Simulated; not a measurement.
# CrCCl2, r2SCAN50: a self-consistent calculation at fixed positions

Program: an electronic-structure code (development build), plane waves with its own PAW datasets. The cell is a known structure type with other elements put in, at an estimated volume. It was generated, and needn't be a real material.

## Input

Lengths are in Å, energies in eV and positions fractional. Keys for the starting density, mixing and convergence are left out.

```yaml
crystal:
  lattice:
    - [4.205584, 0.0, 0.0]
    - [-2.102792, 3.642152, 0.0]
    - [-2.102792, 1.214051, 5.988816]
  atoms:
    - { symbol: Cr, position: [0.0, 0.0, 0.0001], spin: 3.0 }
    - { symbol: C, position: [0.5, 0.5, 0.5] }
    - { symbol: Cl, position: [0.5855, 0.4145, 0.7565] }
    - { symbol: Cl, position: [0.4145, 0.5855, 0.2435] }
kpoints:
  mp_grid: { grid: [3, 3, 2], shift: [0, 0, 0] }
magnetization:
  spin_polarized: true
scf:
  occupations: { method: fermi_dirac }
hamiltonian:
  pseudopotentials: { kind: paw }
  xc: r2scan50
basis:
  ecutwfc: 500
```

## Result

The hybrid ran on the mesh above. Its free energy and density were then corrected to a 5×5×3 mesh, by adding the change that an r2SCAN run showed between the two meshes.

- Free energy: -5791.1841 eV per cell, -1447.7960 eV per atom (its zero depends on the PAW datasets)
- Valence electrons: 32
- k-points at the start of the run: 8
- Spin: collinear
- Total spin moment of the cell: about 3.9 μB

Electrons near each atom are the smooth valence density's integral over a sphere (radii in Å: Cr 1.40, C 1.06, Cl 1.28). The spheres may overlap, only waves up to 11 Å⁻¹ are summed, and the values aren't ionic charges. The spin moments are the program's own, from other spheres that don't overlap.

| Atom | Electrons | Spin moment, μB |
|---|---|---|
| Cr 1 | 12.93 | 4.47 |
| C 2 | 4.61 | -0.48 |
| Cl 3 | 6.72 | -0.03 |
| Cl 4 | 6.72 | -0.03 |

Long-wave Fourier components of the smooth valence density, as its integral over the cell times exp(-iG·r), in electrons:

| h k l | d, Å | Re | Im |
|---|---|---|---|
| 0 0 1 | 5.989 | 9.40 | -0.01 |
| 0 1 0 | 3.570 | 0.60 | 0.00 |
| 1 0 0 | 3.570 | 0.60 | 0.00 |
| 1 -1 -1 | 3.570 | 0.68 | 0.01 |
| 1 0 -1 | 3.375 | 16.6 | 0.01 |
| 0 1 1 | 3.375 | 16.6 | -0.01 |
| 1 -1 0 | 3.375 | 16.5 | 0.00 |
| 0 0 2 | 2.994 | 5.13 | -0.01 |
| 0 1 -1 | 2.829 | 8.03 | 0.01 |
| 1 0 1 | 2.829 | 8.03 | -0.01 |
| 1 -1 -2 | 2.829 | 8.00 | 0.01 |
| 0 1 2 | 2.558 | 11.5 | -0.01 |
| 1 0 -2 | 2.558 | 11.5 | 0.01 |
| 1 -1 1 | 2.558 | 11.5 | -0.01 |

This state isn't known to be the ground state.
